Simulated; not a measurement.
# HCl4N, BLYP: a self-consistent calculation at fixed positions

Program: an electronic-structure code (development build), plane waves with its own PAW datasets. The cell is a known structure type with other elements put in, at an estimated volume, with no exact symmetry. It was generated, and needn't be a real material.

## Input

Lengths are in Å, energies in eV and positions fractional. Keys for the starting density, mixing and convergence are left out.

```yaml
crystal:
  lattice:
    - [8.141082, 0.0, 0.0]
    - [0.017053, 8.144013, 0.0]
    - [-0.011841, -0.006245, 3.989878]
  atoms:
    - { symbol: H, position: [0.0, 0.0, 0.0] }
    - { symbol: Cl, position: [0.075, 0.268, 0.07] }
    - { symbol: Cl, position: [0.741, 0.071, 0.062] }
    - { symbol: Cl, position: [0.266, 0.938, 0.061] }
    - { symbol: "N", position: [0.013, 0.003, 0.611] }
    - { symbol: Cl, position: [0.934, 0.74, 0.06] }
kpoints:
  mp_grid: { grid: [3, 3, 5], shift: [0.5, 0.5, 0.0] }
magnetization:
  spin_polarized: false
scf:
  occupations: { method: fermi_dirac }
  lower_state_search: "off"
hamiltonian:
  pseudopotentials: { kind: paw }
  xc: blyp
total_charge: 1
basis:
  ecutwfc: 420
```

## Result

- Free energy: -4726.4512 eV per cell, -787.7419 eV per atom (its zero depends on the PAW datasets)
- Energy extrapolated to zero smearing: -4726.2168 eV per cell
- Valence electrons: 33
- k-points at the start of the run: 23
- Spin: not polarised

Electrons near each atom are the smooth valence density's integral over a sphere (radii in Å: H 0.66, Cl 1.28, N 1.02). The spheres may overlap, only waves up to 11 Å⁻¹ are summed, and the values aren't ionic charges.

| Atom | Electrons |
|---|---|
| H 1 | 0.43 |
| Cl 2 | 5.73 |
| Cl 3 | 5.74 |
| Cl 4 | 5.73 |
| N 5 | 3.99 |
| Cl 6 | 5.74 |

Long-wave Fourier components of the smooth valence density, as its integral over the cell times exp(-iG·r), in electrons:

| h k l | d, Å | Re | Im |
|---|---|---|---|
| 0 1 0 | 8.144 | 15.7 | -0.38 |
| 1 0 0 | 8.141 | 15.7 | -0.66 |
| 1 1 0 | 5.764 | 3.21 | -0.31 |
| 1 -1 0 | 5.752 | 3.73 | -0.31 |
| 0 2 0 | 4.072 | 1.52 | -0.05 |
| 2 0 0 | 4.071 | 1.09 | -0.55 |
| 0 0 1 | 3.990 | 14.4 | -4.56 |
| 1 2 0 | 3.645 | 2.94 | -0.32 |
| 2 1 0 | 3.644 | -10.8 | 0.50 |
| 1 -2 0 | 3.639 | -10.5 | -0.56 |
| 2 -1 0 | 3.638 | 2.96 | -0.59 |
| 1 0 -1 | 3.587 | 4.17 | 0.57 |
| 0 1 -1 | 3.585 | 4.54 | 0.31 |
| 0 1 1 | 3.581 | 3.98 | -0.35 |

This state isn't known to be the ground state.
